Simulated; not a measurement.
# Te6K2Ir, ωPBEh: a self-consistent calculation at fixed positions

Program: an electronic-structure code (development build), plane waves with its own PAW datasets. The cell is a known structure type with other elements put in, at an estimated volume. It was generated, and needn't be a real material.

## Input

Lengths are in Å, energies in eV and positions fractional. Keys for the starting density, mixing and convergence are left out.

```yaml
crystal:
  lattice:
    - [7.051052, 0.0, 0.0]
    - [-3.525526, 6.106393, 0.0]
    - [0.0, 0.0, 5.664667]
  atoms:
    - { symbol: Te, position: [0.1626, 0.8374, 0.226] }
    - { symbol: Te, position: [0.1626, 0.3252, 0.226] }
    - { symbol: Te, position: [0.6748, 0.8374, 0.226] }
    - { symbol: Te, position: [0.8374, 0.1626, 0.774] }
    - { symbol: Te, position: [0.3252, 0.1626, 0.774] }
    - { symbol: Te, position: [0.8374, 0.6748, 0.774] }
    - { symbol: K, position: [0.3333, 0.6667, 0.7088] }
    - { symbol: K, position: [0.6667, 0.3333, 0.2912] }
    - { symbol: Ir, position: [0.0, 0.0, 0.0] }
kpoints:
  mp_grid: { grid: [2, 2, 2], shift: [0, 0, 0] }
magnetization:
  spin_polarized: false
scf:
  occupations: { method: fermi_dirac }
hamiltonian:
  pseudopotentials: { kind: paw }
  xc: wpbeh
basis:
  ecutwfc: 420
```

## Result

The hybrid ran on the mesh above. Its free energy and density were then corrected to a 3×3×3 mesh, by adding the change that a PBE run showed between the two meshes.

- Free energy: -56887.5607 eV per cell, -6320.8401 eV per atom (its zero depends on the PAW datasets)
- Valence electrons: 131
- k-points at the start of the run: 6
- Spin: not polarised

Electrons near each atom are the smooth valence density's integral over a sphere (radii in Å: Te 1.40, K 1.40, Ir 1.40). The spheres may overlap, only waves up to 11 Å⁻¹ are summed, and the values aren't ionic charges.

| Atom | Electrons |
|---|---|
| Te 1 | 14.24 |
| Te 2 | 14.24 |
| Te 3 | 14.24 |
| Te 4 | 14.24 |
| Te 5 | 14.24 |
| Te 6 | 14.24 |
| K 7 | 7.88 |
| K 8 | 7.88 |
| Ir 9 | 17.33 |

Long-wave Fourier components of the smooth valence density, as its integral over the cell times exp(-iG·r), in electrons:

| h k l | d, Å | Re | Im |
|---|---|---|---|
| 1 0 0 | 6.106 | 23.4 | 0.00 |
| 0 1 0 | 6.106 | 23.4 | 0.00 |
| 1 -1 0 | 6.106 | 23.4 | 0.00 |
| 0 0 1 | 5.665 | 22.8 | 0.00 |
| 0 1 1 | 4.153 | 24.7 | 0.00 |
| 0 1 -1 | 4.153 | 7.99 | 0.00 |
| 1 0 1 | 4.153 | 7.99 | 0.00 |
| 1 0 -1 | 4.153 | 24.7 | 0.00 |
| 1 -1 1 | 4.153 | 24.7 | 0.00 |
| 1 -1 -1 | 4.153 | 7.99 | 0.00 |
| 1 1 0 | 3.526 | 1.59 | 0.00 |
| 1 -2 0 | 3.526 | 1.59 | 0.00 |
| 2 -1 0 | 3.526 | 1.59 | 0.00 |
| 2 0 0 | 3.053 | -23.1 | 0.00 |

This state isn't known to be the ground state.
